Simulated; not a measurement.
# Ni2P2, r2SCAN: a self-consistent calculation at fixed positions

Program: an electronic-structure code (development build), plane waves with its own PAW datasets. The cell is a known structure type with other elements put in, at an estimated volume. It was generated, and needn't be a real material.

## Input

Lengths are in Å, energies in eV and positions fractional. Keys for the starting density, mixing and convergence are left out.

```yaml
crystal:
  lattice:
    - [5.01028619, 2.5051431, 2.5051431]
    - [2.5051431, 5.01028619, 2.5051431]
    - [2.5051431, 2.5051431, 5.01028619]
  atoms:
    - { symbol: Ni, position: [0.0, 0.0, 0.0], spin: 3.0 }
    - { symbol: Ni, position: [0.5, 0.5, 0.5], spin: -3.0 }
    - { symbol: P, position: [0.25, 0.25, 0.25] }
    - { symbol: P, position: [0.75, 0.75, 0.75] }
kpoints:
  mp_grid: { grid: [6, 6, 6], shift: [0.5, 0.5, 0.5] }
magnetization:
  spin_polarized: true
scf:
  occupations: { method: fermi_dirac, width: 0.0443 }
hamiltonian:
  pseudopotentials: { kind: paw }
  xc: r2scan
basis:
  ecutwfc: 500
```

## Result

- Free energy: -13208.4142 eV per cell, -3302.1036 eV per atom (its zero depends on the PAW datasets)
- Energy extrapolated to zero smearing: -13208.4050 eV per cell
- Valence electrons: 46
- k-points at the start of the run: 28
- Spin: collinear, with every site's spin moment under 0.01 μB

Electrons near each atom are the smooth valence density's integral over a sphere (radii in Å: Ni 1.38, P 1.39). The spheres may overlap, only waves up to 11 Å⁻¹ are summed, and the values aren't ionic charges.

| Atom | Electrons |
|---|---|
| Ni 1 | 17.53 |
| Ni 2 | 17.53 |
| P 3 | 4.37 |
| P 4 | 4.37 |

Long-wave Fourier components of the smooth valence density, as the integral over the cell of the density times exp(-iG·r), in electrons:

| h k l | d, Å | Re | Im |
|---|---|---|---|
| 2 2 2 | 2.893 | 23.6 | 0.00 |
| 1 0 1 | 2.893 | 23.6 | 0.00 |
| 1 1 0 | 2.893 | 23.6 | 0.00 |
| 0 1 1 | 2.893 | 23.6 | 0.00 |
| 2 1 1 | 2.505 | 26.6 | 0.00 |
| 1 1 2 | 2.505 | 26.6 | 0.00 |
| 1 2 1 | 2.505 | 26.6 | 0.00 |
| 3 2 3 | 1.771 | 18.9 | 0.00 |
| 2 3 3 | 1.771 | 18.9 | 0.00 |
| 3 3 2 | 1.771 | 18.9 | 0.00 |
| 0 1 -1 | 1.771 | 18.9 | 0.00 |
| 1 0 -1 | 1.771 | 18.9 | 0.00 |
| 1 -1 0 | 1.771 | 18.9 | 0.00 |
| 3 3 4 | 1.511 | 16.2 | 0.00 |

This state isn't known to be the ground state.
